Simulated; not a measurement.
# F3SrHf, r2SCAN: a self-consistent calculation at fixed positions

Program: an electronic-structure code (development build), plane waves with its own PAW datasets. The cell is a slab in vacuum. It was generated, and needn't be a real material.

## Input

Lengths are in Å, energies in eV and positions fractional. Keys for the starting density, mixing and convergence are left out.

```yaml
crystal:
  lattice:
    - [4.369687, 0.0, 0.0]
    - [-0.005431, -4.4228, 0.0]
    - [0.0, 0.0, 15.412523]
  atoms:
    - { symbol: F, position: [0.985724, 0.977494, 0.210417] }
    - { symbol: F, position: [0.03041, 0.450558, 0.076833] }
    - { symbol: F, position: [0.503751, 0.012711, 0.06668] }
    - { symbol: Sr, position: [0.45294, 0.471027, 0.216209] }
    - { symbol: Hf, position: [0.009862, 0.936254, 0.091438] }
kpoints:
  mp_grid: { grid: [4, 4, 1], shift: [0.0, 0.5, 0.0] }
magnetization:
  spin_polarized: false
scf:
  occupations: { method: gaussian, width: 0.0492 }
  lower_state_search: "off"
hamiltonian:
  pseudopotentials: { kind: paw }
  xc: r2scan
basis:
  ecutwfc: 500
```

## Result

- Free energy: -21718.9798 eV per cell, -4343.7960 eV per atom (its zero depends on the PAW datasets)
- Energy extrapolated to zero smearing: -21718.9795 eV per cell
- Valence electrons: 57
- k-points at the start of the run: 8
- Spin: not polarised

Electrons near each atom are the smooth valence density's integral over a sphere (radii in Å: F 0.96, Sr 1.40, Hf 1.40). The spheres may overlap, only waves up to 11 Å⁻¹ are summed, and the values aren't ionic charges.

| Atom | Electrons |
|---|---|
| F 1 | 6.80 |
| F 2 | 6.74 |
| F 3 | 6.72 |
| Sr 4 | 7.97 |
| Hf 5 | 24.25 |

Long-wave Fourier components of the smooth valence density, as its integral over the cell times exp(-iG·r), in electrons:

| h k l | d, Å | Re | Im |
|---|---|---|---|
| 0 0 1 | 15.412 | 37.5 | -36.0 |
| 0 0 2 | 7.706 | 4.55 | -39.2 |
| 0 0 3 | 5.138 | -9.30 | -24.0 |
| 0 1 0 | 4.423 | 19.3 | 5.46 |
| 1 0 0 | 4.370 | 20.6 | -3.62 |
| 0 1 1 | 4.251 | 19.6 | -5.40 |
| 0 1 -1 | 4.251 | 13.4 | 14.6 |
| 1 0 1 | 4.204 | 14.6 | -13.8 |
| 1 0 -1 | 4.204 | 19.5 | 9.37 |
| 0 0 4 | 3.853 | -9.01 | -17.1 |
| 0 1 2 | 3.836 | 13.4 | -14.9 |
| 0 1 -2 | 3.836 | 2.79 | 18.7 |
| 1 0 2 | 3.801 | 4.54 | -18.8 |
| 1 0 -2 | 3.801 | 9.48 | 18.9 |

This state isn't known to be the ground state.
